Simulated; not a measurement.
# Si2O4, PBE: a self-consistent calculation at fixed positions

Program: an electronic-structure code (development build), plane waves with its own PAW datasets. The cell is strained, with displaced atoms. It was generated, and needn't be a real material.

## Input

Lengths are in Å, energies in eV and positions fractional. Keys for the starting density, mixing and convergence are left out.

```yaml
crystal:
  lattice:
    - [4.016978, -0.033869, 0.011085]
    - [-0.033869, 4.141482, 0.005071]
    - [0.007073, 0.003236, 2.649178]
  atoms:
    - { symbol: Si, position: [0.006832, 0.978554, 0.007805] }
    - { symbol: Si, position: [0.468251, 0.486916, 0.530308] }
    - { symbol: O, position: [0.265447, 0.315497, 0.026644] }
    - { symbol: O, position: [0.217895, 0.784736, 0.454298] }
    - { symbol: O, position: [0.727445, 0.701977, 0.026852] }
    - { symbol: O, position: [0.807569, 0.182336, 0.533183] }
kpoints:
  mp_grid: { grid: [5, 4, 7], shift: [0.0, 0.5, 0.5] }
magnetization:
  spin_polarized: false
scf:
  occupations: { method: fermi_dirac }
  lower_state_search: "off"
hamiltonian:
  pseudopotentials: { kind: paw }
  xc: pbe
basis:
  ecutwfc: 420
```

## Result

- Free energy: -3545.1137 eV per cell, -590.8523 eV per atom (its zero depends on the PAW datasets)
- Energy extrapolated to zero smearing: -3545.1137 eV per cell
- Valence electrons: 32
- k-points at the start of the run: 70
- Spin: not polarised

Electrons near each atom are the smooth valence density's integral over a sphere (radii in Å: Si 1.40, O 0.95). The spheres may overlap, only waves up to 11 Å⁻¹ are summed, and the values aren't ionic charges.

| Atom | Electrons |
|---|---|
| Si 1 | 7.58 |
| Si 2 | 6.78 |
| O 3 | 6.10 |
| O 4 | 6.12 |
| O 5 | 6.03 |
| O 6 | 5.99 |

Long-wave Fourier components of the smooth valence density, as its integral over the cell times exp(-iG·r), in electrons:

| h k l | d, Å | Re | Im |
|---|---|---|---|
| 0 1 0 | 4.141 | -0.34 | 0.67 |
| 1 0 0 | 4.016 | 1.69 | -0.56 |
| 1 -1 0 | 2.907 | 3.00 | 2.00 |
| 1 1 0 | 2.860 | 2.45 | 0.78 |
| 0 0 1 | 2.649 | 0.17 | -1.63 |
| 0 1 1 | 2.234 | -2.39 | 0.42 |
| 0 1 -1 | 2.229 | -5.81 | -0.44 |
| 1 0 1 | 2.217 | -3.91 | 0.29 |
| 1 0 -1 | 2.206 | -0.57 | 0.01 |
| 0 2 0 | 2.071 | -9.66 | -0.44 |
| 2 0 0 | 2.008 | -11.0 | 0.69 |
| 1 -1 1 | 1.960 | 9.86 | -1.13 |
| 1 -1 -1 | 1.956 | 11.3 | 0.12 |
| 1 1 1 | 1.949 | -11.1 | 0.72 |

This state isn't known to be the ground state.
